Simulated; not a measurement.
# Cl6Cs2Ag2, PBE: a self-consistent calculation at fixed positions

Program: an electronic-structure code (development build), plane waves with its own PAW datasets. The cell is strained, with displaced atoms. It was generated, and needn't be a real material.

## Input

Lengths are in Å, energies in eV and positions fractional. Keys for the starting density, mixing and convergence are left out.

```yaml
crystal:
  lattice:
    - [-0.074245, 7.087239, -0.196943]
    - [7.281717, -0.074245, -0.04441]
    - [3.637015, 3.654075, -5.470178]
  atoms:
    - { symbol: Cl, position: [0.219933, 0.239432, 0.98891] }
    - { symbol: Cl, position: [0.230474, 0.85139, 0.994549] }
    - { symbol: Cl, position: [0.789149, 0.784893, 0.013895] }
    - { symbol: Cl, position: [0.758757, 0.203426, 0.017661] }
    - { symbol: Cs, position: [0.720161, 0.238846, 0.544704] }
    - { symbol: Cs, position: [0.200262, 0.727044, 0.518909] }
    - { symbol: Ag, position: [0.483058, 0.461704, 0.002309] }
    - { symbol: Ag, position: [0.969781, 0.982304, 0.031021] }
    - { symbol: Cl, position: [0.27119, 0.276882, 0.471288] }
    - { symbol: Cl, position: [0.700529, 0.681838, 0.559207] }
kpoints:
  mp_grid: { grid: [3, 3, 4], shift: [0.5, 0.0, 0.0] }
magnetization:
  spin_polarized: false
scf:
  occupations: { method: fermi_dirac }
  lower_state_search: "off"
hamiltonian:
  pseudopotentials: { kind: paw }
  xc: pbe
basis:
  ecutwfc: 420
```

## Result

- Free energy: -33007.6958 eV per cell, -3300.7696 eV per atom (its zero depends on the PAW datasets)
- Energy extrapolated to zero smearing: -33007.6935 eV per cell
- Valence electrons: 98
- k-points at the start of the run: 19
- Spin: not polarised

Electrons near each atom are the smooth valence density's integral over a sphere (radii in Å: Cl 1.28, Cs 1.40, Ag 1.40). The spheres may overlap, only waves up to 11 Å⁻¹ are summed, and the values aren't ionic charges.

| Atom | Electrons |
|---|---|
| Cl 1 | 6.28 |
| Cl 2 | 6.47 |
| Cl 3 | 6.53 |
| Cl 4 | 6.31 |
| Cs 5 | 6.70 |
| Cs 6 | 6.69 |
| Ag 7 | 17.97 |
| Ag 8 | 18.97 |
| Cl 9 | 6.20 |
| Cl 10 | 6.26 |

Long-wave Fourier components of the smooth valence density, as its integral over the cell times exp(-iG·r), in electrons:

| h k l | d, Å | Re | Im |
|---|---|---|---|
| 1 0 1 | 6.058 | 2.83 | -1.83 |
| 0 1 1 | 6.054 | 9.16 | -6.46 |
| 0 1 0 | 5.980 | 3.22 | -3.76 |
| 1 0 0 | 5.756 | 1.43 | 1.25 |
| 0 0 1 | 5.343 | 32.1 | -0.47 |
| 1 -1 0 | 5.129 | 33.4 | -4.46 |
| 1 1 1 | 5.022 | 31.0 | 5.80 |
| 1 -1 1 | 3.759 | 30.1 | -3.99 |
| 1 1 2 | 3.751 | 27.8 | 1.77 |
| 1 -1 -1 | 3.644 | 27.8 | 3.01 |
| 0 2 1 | 3.640 | 29.7 | 11.8 |
| 1 1 0 | 3.574 | 26.5 | 9.85 |
| 2 0 1 | 3.539 | 27.4 | 8.54 |
| 1 0 2 | 3.255 | 8.41 | -4.36 |

This state isn't known to be the ground state.
